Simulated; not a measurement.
# RePt2Cl6, a composed functional: a self-consistent calculation at fixed positions

Program: an electronic-structure code (development build), plane waves with its own PAW datasets. The cell is a known structure type with other elements put in, then strained and with its atoms displaced. It was generated, and needn't be a real material.

## Input

Lengths are in Å, energies in eV and positions fractional. Keys for the starting density, mixing and convergence are left out.

```yaml
crystal:
  lattice:
    - [6.248617, 0.061149, 0.126291]
    - [-3.071351, 5.736057, -0.103233]
    - [-2.999507, 1.852363, 5.338383]
  atoms:
    - { symbol: Re, position: [0.510486, 0.522929, 0.481861] }
    - { symbol: Pt, position: [0.763298, 0.245594, 0.246494] }
    - { symbol: Pt, position: [0.185029, 0.744562, 0.682043] }
    - { symbol: Cl, position: [0.386893, 0.26298, 0.282866] }
    - { symbol: Cl, position: [0.728437, 0.861732, 0.260384] }
    - { symbol: Cl, position: [0.099013, 0.616055, 0.238313] }
    - { symbol: Cl, position: [0.616449, 0.729305, 0.723539] }
    - { symbol: Cl, position: [0.280853, 0.183099, 0.724112] }
    - { symbol: Cl, position: [0.874876, 0.387278, 0.760268] }
kpoints:
  mp_grid: { grid: [4, 4, 4], shift: [0.5, 0.5, 0.5] }
magnetization:
  spin_polarized: false
scf:
  occupations: { method: fermi_dirac }
  lower_state_search: "off"
hamiltonian:
  pseudopotentials: { kind: paw }
  xc: { exchange: rpw86, correlation: lyp }
basis:
  ecutwfc: 420
```

## Result

- Free energy: -42680.9215 eV per cell, -4742.3246 eV per atom (its zero depends on the PAW datasets)
- Energy extrapolated to zero smearing: -42680.7740 eV per cell
- Valence electrons: 93
- k-points at the start of the run: 32
- Spin: not polarised

Electrons near each atom are the smooth valence density's integral over a sphere (radii in Å: Re 1.40, Pt 1.40, Cl 1.28). The spheres may overlap, only waves up to 11 Å⁻¹ are summed, and the values aren't ionic charges.

| Atom | Electrons |
|---|---|
| Re 1 | 13.98 |
| Pt 2 | 16.80 |
| Pt 3 | 16.75 |
| Cl 4 | 6.35 |
| Cl 5 | 6.44 |
| Cl 6 | 6.27 |
| Cl 7 | 6.36 |
| Cl 8 | 6.30 |
| Cl 9 | 6.35 |

Long-wave Fourier components of the smooth valence density, as its integral over the cell times exp(-iG·r), in electrons:

| h k l | d, Å | Re | Im |
|---|---|---|---|
| 0 1 0 | 5.458 | -15.8 | 0.92 |
| 0 0 1 | 5.411 | -20.5 | -2.66 |
| 1 0 0 | 5.286 | -6.39 | 2.72 |
| 1 -1 -1 | 5.099 | -15.8 | -0.21 |
| 0 1 1 | 4.668 | -11.5 | -8.22 |
| 1 -1 0 | 4.613 | -11.3 | -3.13 |
| 1 0 -1 | 4.514 | -12.0 | 1.13 |
| 0 1 -1 | 3.342 | 26.6 | -4.93 |
| 1 0 1 | 3.318 | 27.7 | 8.23 |
| 1 1 0 | 3.302 | 18.4 | 3.67 |
| 1 -2 -1 | 3.245 | 21.5 | -1.91 |
| 1 -1 -2 | 3.191 | 25.8 | -7.75 |
| 2 -1 -1 | 3.122 | 22.3 | -0.38 |
| 1 -1 1 | 2.842 | -1.35 | 2.39 |

This state isn't known to be the ground state.
